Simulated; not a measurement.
# Li3GdPb2, PBE: a self-consistent calculation at fixed positions

Program: an electronic-structure code (development build), plane waves with its own PAW datasets. The cell is a known structure type with other elements put in, then strained and with its atoms displaced. It was generated, and needn't be a real material.

## Input

Lengths are in Å, energies in eV and positions fractional. Keys for the starting density, mixing and convergence are left out.

```yaml
crystal:
  lattice:
    - [4.526025, -0.00253, -0.00652]
    - [-2.265203, 3.956368, -0.002653]
    - [-0.010345, -0.010832, 7.169875]
  atoms:
    - { symbol: Li, position: [0.336819, 0.672177, 0.624758] }
    - { symbol: Li, position: [0.669518, 0.312527, 0.357074] }
    - { symbol: Li, position: [0.015149, 0.990291, 0.502544] }
    - { symbol: Gd, position: [0.968926, 0.010684, 0.013665] }
    - { symbol: Pb, position: [0.332131, 0.67557, 0.249774] }
    - { symbol: Pb, position: [0.669053, 0.332546, 0.753762] }
kpoints:
  mp_grid: { grid: [5, 5, 3], shift: [0.0, 0.0, 0.5] }
magnetization:
  spin_polarized: false
scf:
  occupations: { method: fermi_dirac }
  lower_state_search: "off"
hamiltonian:
  pseudopotentials: { kind: paw }
  xc: pbe
basis:
  ecutwfc: 420
```

## Result

- Free energy: -33754.0758 eV per cell, -5625.6793 eV per atom (its zero depends on the PAW datasets)
- Energy extrapolated to zero smearing: -33753.6283 eV per cell
- Valence electrons: 55
- k-points at the start of the run: 38
- Spin: not polarised

Electrons near each atom are the smooth valence density's integral over a sphere (radii in Å: Li 1.40, Gd 1.40, Pb 1.40). The spheres may overlap, only waves up to 11 Å⁻¹ are summed, and the values aren't ionic charges.

| Atom | Electrons |
|---|---|
| Li 1 | 2.85 |
| Li 2 | 2.87 |
| Li 3 | 2.64 |
| Gd 4 | 15.85 |
| Pb 5 | 12.24 |
| Pb 6 | 12.17 |

Long-wave Fourier components of the smooth valence density, as its integral over the cell times exp(-iG·r), in electrons:

| h k l | d, Å | Re | Im |
|---|---|---|---|
| 0 0 1 | 7.170 | 10.1 | -1.55 |
| 0 1 0 | 3.955 | 4.00 | -0.58 |
| 1 -1 0 | 3.930 | 1.75 | 2.95 |
| 1 0 0 | 3.926 | 3.12 | 2.35 |
| 0 0 2 | 3.585 | -4.32 | -1.77 |
| 0 1 -1 | 3.467 | -1.66 | 0.25 |
| 0 1 1 | 3.459 | 23.0 | -2.59 |
| 1 0 -1 | 3.450 | 22.8 | 3.61 |
| 1 -1 -1 | 3.448 | -1.62 | 3.30 |
| 1 -1 1 | 3.445 | 22.9 | 2.59 |
| 1 0 1 | 3.438 | -1.46 | 1.88 |
| 0 1 -2 | 2.660 | 14.0 | 1.32 |
| 1 0 -2 | 2.653 | 20.2 | 2.93 |
| 0 1 2 | 2.652 | 20.5 | -1.95 |

This state isn't known to be the ground state.
